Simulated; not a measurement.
# S4HP, r2SCAN: a self-consistent calculation at fixed positions

Program: an electronic-structure code (development build), plane waves with its own PAW datasets. The cell is a known structure type with other elements put in, at an estimated volume. It was generated, and needn't be a real material.

## Input

Lengths are in Å, energies in eV and positions fractional. Keys for the starting density, mixing and convergence are left out.

```yaml
crystal:
  lattice:
    - [0.0, 5.329351, 0.0]
    - [5.684641, 0.0, 0.0]
    - [2.842321, 2.664676, -4.588318]
  atoms:
    - { symbol: S, position: [0.405, 0.315, 0.77] }
    - { symbol: S, position: [0.825, 0.915, 0.77] }
    - { symbol: S, position: [0.595, 0.085, 0.23] }
    - { symbol: S, position: [0.175, 0.685, 0.23] }
    - { symbol: H, position: [0.5, 0.0, 0.0] }
    - { symbol: P, position: [0.0, 0.0, 0.0] }
kpoints:
  mp_grid: { grid: [4, 4, 4], shift: [0.0, 0.0, 0.0] }
magnetization:
  spin_polarized: false
scf:
  occupations: { method: gaussian, width: 0.0381 }
  lower_state_search: "off"
hamiltonian:
  pseudopotentials: { kind: paw }
  xc: r2scan
basis:
  ecutwfc: 500
```

## Result

- Free energy: -4394.8735 eV per cell, -732.4789 eV per atom (its zero depends on the PAW datasets)
- Energy extrapolated to zero smearing: -4394.8697 eV per cell
- Valence electrons: 30
- k-points at the start of the run: 18
- Spin: not polarised

Electrons near each atom are the smooth valence density's integral over a sphere (radii in Å: S 1.32, H 0.66, P 1.39). The spheres may overlap, only waves up to 11 Å⁻¹ are summed, and the values aren't ionic charges.

| Atom | Electrons |
|---|---|
| S 1 | 5.14 |
| S 2 | 5.14 |
| S 3 | 5.14 |
| S 4 | 5.14 |
| H 5 | 0.52 |
| P 6 | 4.84 |

Long-wave Fourier components of the smooth valence density, as its integral over the cell times exp(-iG·r), in electrons:

| h k l | d, Å | Re | Im |
|---|---|---|---|
| 0 1 0 | 4.832 | 7.86 | 0.00 |
| 0 1 1 | 4.832 | 7.86 | 0.00 |
| 1 0 0 | 4.609 | -0.81 | 0.00 |
| 1 0 1 | 4.609 | -0.81 | 0.00 |
| 0 0 1 | 4.588 | 5.90 | 0.00 |
| 1 -1 0 | 3.888 | 0.58 | 0.00 |
| 1 1 1 | 3.888 | 0.58 | 0.00 |
| 1 1 0 | 2.966 | 0.93 | 9.12 |
| 1 1 2 | 2.966 | 0.93 | -9.12 |
| 1 -1 1 | 2.966 | 0.93 | 9.12 |
| 1 -1 -1 | 2.966 | 0.93 | -9.12 |
| 0 2 1 | 2.842 | -5.12 | 0.00 |
| 0 1 2 | 2.694 | 0.19 | 0.00 |
| 0 1 -1 | 2.694 | 0.19 | 0.00 |

This state isn't known to be the ground state.
